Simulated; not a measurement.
# Rh4Si4Nb4, PBE: a self-consistent calculation at fixed positions

Program: an electronic-structure code (development build), plane waves with its own PAW datasets. The cell is disordered. It was generated, and needn't be a real material.

## Input

Lengths are in Å, energies in eV and positions fractional. Keys for the starting density, mixing and convergence are left out.

```yaml
crystal:
  lattice:
    - [5.912052, -0.122231, -0.635832]
    - [0.409699, 5.567161, -1.135176]
    - [0.840399, 0.32914, 5.835675]
  atoms:
    - { symbol: Rh, position: [0.465707, 0.111009, 0.384639] }
    - { symbol: Rh, position: [0.977073, 0.818423, 0.250144] }
    - { symbol: Rh, position: [0.881041, 0.065277, 0.924924] }
    - { symbol: Rh, position: [0.721051, 0.401788, 0.22982] }
    - { symbol: Si, position: [0.785133, 0.22122, 0.584449] }
    - { symbol: Si, position: [0.538417, 0.291659, 0.879516] }
    - { symbol: Si, position: [0.239224, 0.527913, 0.853626] }
    - { symbol: Si, position: [0.141671, 0.021004, 0.599924] }
    - { symbol: Nb, position: [0.320036, 0.952528, 0.974842] }
    - { symbol: Nb, position: [0.107609, 0.432085, 0.450657] }
    - { symbol: Nb, position: [0.479189, 0.697053, 0.552547] }
    - { symbol: Nb, position: [0.820133, 0.59916, 0.853343] }
kpoints:
  mp_grid: { grid: [3, 3, 3], shift: [0.5, 0.5, 0.5] }
magnetization:
  spin_polarized: false
scf:
  occupations: { method: fermi_dirac }
  lower_state_search: "off"
hamiltonian:
  pseudopotentials: { kind: paw }
  xc: pbe
basis:
  ecutwfc: 420
```

## Result

- Free energy: -46362.2113 eV per cell, -3863.5176 eV per atom (its zero depends on the PAW datasets)
- Energy extrapolated to zero smearing: -46362.0501 eV per cell
- Valence electrons: 136
- k-points at the start of the run: 14
- Spin: not polarised

Electrons near each atom are the smooth valence density's integral over a sphere (radii in Å: Rh 1.40, Si 1.40, Nb 1.40). The spheres may overlap, only waves up to 11 Å⁻¹ are summed, and the values aren't ionic charges.

| Atom | Electrons |
|---|---|
| Rh 1 | 16.54 |
| Rh 2 | 16.26 |
| Rh 3 | 16.65 |
| Rh 4 | 16.56 |
| Si 5 | 4.23 |
| Si 6 | 4.18 |
| Si 7 | 3.86 |
| Si 8 | 3.95 |
| Nb 9 | 11.47 |
| Nb 10 | 11.53 |
| Nb 11 | 11.46 |
| Nb 12 | 11.57 |

Long-wave Fourier components of the smooth valence density, as the integral over the cell of the density times exp(-iG·r), in electrons:

| h k l | d, Å | Re | Im |
|---|---|---|---|
| 1 0 0 | 5.926 | 6.05 | 14.0 |
| 0 0 1 | 5.847 | -0.27 | -14.9 |
| 0 1 0 | 5.629 | 7.13 | -0.91 |
| 0 1 -1 | 4.361 | 18.4 | 2.48 |
| 1 0 1 | 4.259 | 19.2 | 13.3 |
| 1 1 0 | 4.250 | 4.58 | -3.29 |
| 1 0 -1 | 4.072 | 11.8 | 14.3 |
| 1 -1 0 | 3.931 | -8.47 | -20.2 |
| 0 1 1 | 3.806 | 7.54 | 3.01 |
| 1 1 -1 | 3.558 | 5.59 | -3.85 |
| 1 -1 1 | 3.468 | -18.4 | -1.82 |
| 1 1 1 | 3.329 | 26.7 | -3.89 |
| 1 -1 -1 | 3.090 | 29.7 | -13.8 |
| 2 0 0 | 2.963 | 8.81 | 18.6 |

This state isn't known to be the ground state.
